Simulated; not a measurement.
# NiO3Y, PBE: a self-consistent calculation at fixed positions

Program: an electronic-structure code (development build), plane waves with its own PAW datasets. The cell is a known structure type with other elements put in, at an estimated volume. It was generated, and needn't be a real material.

## Input

Lengths are in Å, energies in eV and positions fractional. Keys for the starting density, mixing and convergence are left out.

```yaml
crystal:
  lattice:
    - [3.84222169, 0.0, 0.0]
    - [0.0, 3.84222169, 0.0]
    - [0.0, 0.0, 3.84222169]
  atoms:
    - { symbol: Ni, position: [0.0, 0.0, 0.0], spin: 3.0 }
    - { symbol: O, position: [0.5, 0.0, 0.0] }
    - { symbol: O, position: [0.0, 0.5, 0.0] }
    - { symbol: O, position: [0.0, 0.0, 0.5] }
    - { symbol: "Y", position: [0.5, 0.5, 0.5] }
kpoints:
  mp_grid: { grid: [5, 5, 5], shift: [0.5, 0.5, 0.5] }
magnetization:
  spin_polarized: true
scf:
  occupations: { method: fermi_dirac }
hamiltonian:
  pseudopotentials: { kind: paw }
  xc: pbe
basis:
  ecutwfc: 420
```

## Result

- Free energy: -11392.9727 eV per cell, -2278.5945 eV per atom (its zero depends on the PAW datasets)
- Energy extrapolated to zero smearing: -11392.9476 eV per cell
- Valence electrons: 47
- k-points at the start of the run: 10
- Spin: collinear
- Total spin moment of the cell: about 0.7 μB

Electrons near each atom are the smooth valence density's integral over a sphere (radii in Å: Ni 1.38, O 0.95, Y 1.40). The spheres may overlap, only waves up to 11 Å⁻¹ are summed, and the values aren't ionic charges. The spin moments are the program's own, from other spheres that don't overlap.

| Atom | Electrons | Spin moment, μB |
|---|---|---|
| Ni 1 | 18.69 | 0.56 |
| O 2 | 5.65 | 0.02 |
| O 3 | 5.65 | 0.02 |
| O 4 | 5.65 | 0.02 |
| Y 5 | 8.50 | 0.00 |

Long-wave Fourier components of the smooth valence density, as the integral over the cell of the density times exp(-iG·r), in electrons:

| h k l | d, Å | Re | Im |
|---|---|---|---|
| 0 0 1 | 3.842 | 13.3 | 0.00 |
| 0 1 0 | 3.842 | 13.3 | 0.00 |
| 1 0 0 | 3.842 | 13.3 | 0.00 |
| 0 1 1 | 2.717 | 13.2 | 0.00 |
| 0 1 -1 | 2.717 | 13.2 | 0.00 |
| 1 0 1 | 2.717 | 13.2 | 0.00 |
| 1 0 -1 | 2.717 | 13.2 | 0.00 |
| 1 1 0 | 2.717 | 13.2 | 0.00 |
| 1 -1 0 | 2.717 | 13.2 | 0.00 |
| 1 1 1 | 2.218 | -2.44 | 0.00 |
| 1 1 -1 | 2.218 | -2.44 | 0.00 |
| 1 -1 1 | 2.218 | -2.44 | 0.00 |
| 1 -1 -1 | 2.218 | -2.44 | 0.00 |
| 0 0 2 | 1.921 | 21.1 | 0.00 |

This state isn't known to be the ground state.
